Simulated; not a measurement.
# Ge2Mn2Yb, PBE: a self-consistent calculation at fixed positions

Program: an electronic-structure code (development build), plane waves with its own PAW datasets. The cell matches entry 1521173 of the Crystallography Open Database, at 0.992 times its volume per atom.

## Input

Lengths are in Å, energies in eV and positions fractional. Keys for the starting density, mixing and convergence are left out.

```yaml
crystal:
  lattice:
    - [0.0, 4.032077, 0.0]
    - [4.032077, 0.0, 0.0]
    - [2.016039, 2.016039, -5.455351]
  atoms:
    - { symbol: Ge, position: [0.3863, 0.3863, 0.2274] }
    - { symbol: Ge, position: [0.6137, 0.6137, 0.7726] }
    - { symbol: Mn, position: [0.75, 0.25, 0.5] }
    - { symbol: Mn, position: [0.25, 0.75, 0.5] }
    - { symbol: Yb, position: [0.0, 0.0, 0.0] }
kpoints:
  mp_grid: { grid: [5, 5, 4], shift: [0.5, 0.5, 0.5] }
magnetization:
  spin_polarized: false
scf:
  occupations: { method: fermi_dirac }
  lower_state_search: "off"
hamiltonian:
  pseudopotentials: { kind: paw }
  xc: pbe
basis:
  ecutwfc: 420
```

## Result

- Free energy: -30183.5558 eV per cell, -6036.7112 eV per atom (its zero depends on the PAW datasets)
- Energy extrapolated to zero smearing: -30183.3722 eV per cell
- Valence electrons: 82
- k-points at the start of the run: 30
- Spin: not polarised

Electrons near each atom are the smooth valence density's integral over a sphere (radii in Å: Ge 1.40, Mn 1.40, Yb 1.40). The spheres may overlap, only waves up to 11 Å⁻¹ are summed, and the values aren't ionic charges.

| Atom | Electrons |
|---|---|
| Ge 1 | 13.25 |
| Ge 2 | 13.25 |
| Mn 3 | 14.52 |
| Mn 4 | 14.52 |
| Yb 5 | 22.06 |

Long-wave Fourier components of the smooth valence density, as its integral over the cell times exp(-iG·r), in electrons:

| h k l | d, Å | Re | Im |
|---|---|---|---|
| 0 0 1 | 5.455 | -2.24 | 0.00 |
| 0 1 0 | 3.782 | 2.05 | 0.00 |
| 1 0 0 | 3.782 | 2.05 | 0.00 |
| 0 1 1 | 3.782 | 2.05 | 0.00 |
| 1 0 1 | 3.782 | 2.05 | 0.00 |
| 1 1 1 | 2.851 | 14.6 | 0.00 |
| 1 -1 0 | 2.851 | 14.6 | 0.00 |
| 0 0 2 | 2.728 | 17.3 | 0.00 |
| 0 1 2 | 2.701 | 25.2 | 0.00 |
| 0 1 -1 | 2.701 | 25.2 | 0.00 |
| 1 0 2 | 2.701 | 25.2 | 0.00 |
| 1 0 -1 | 2.701 | 25.2 | 0.00 |
| 1 1 0 | 2.527 | 35.5 | 0.00 |
| 1 1 2 | 2.527 | 35.5 | 0.00 |

This state isn't known to be the ground state.
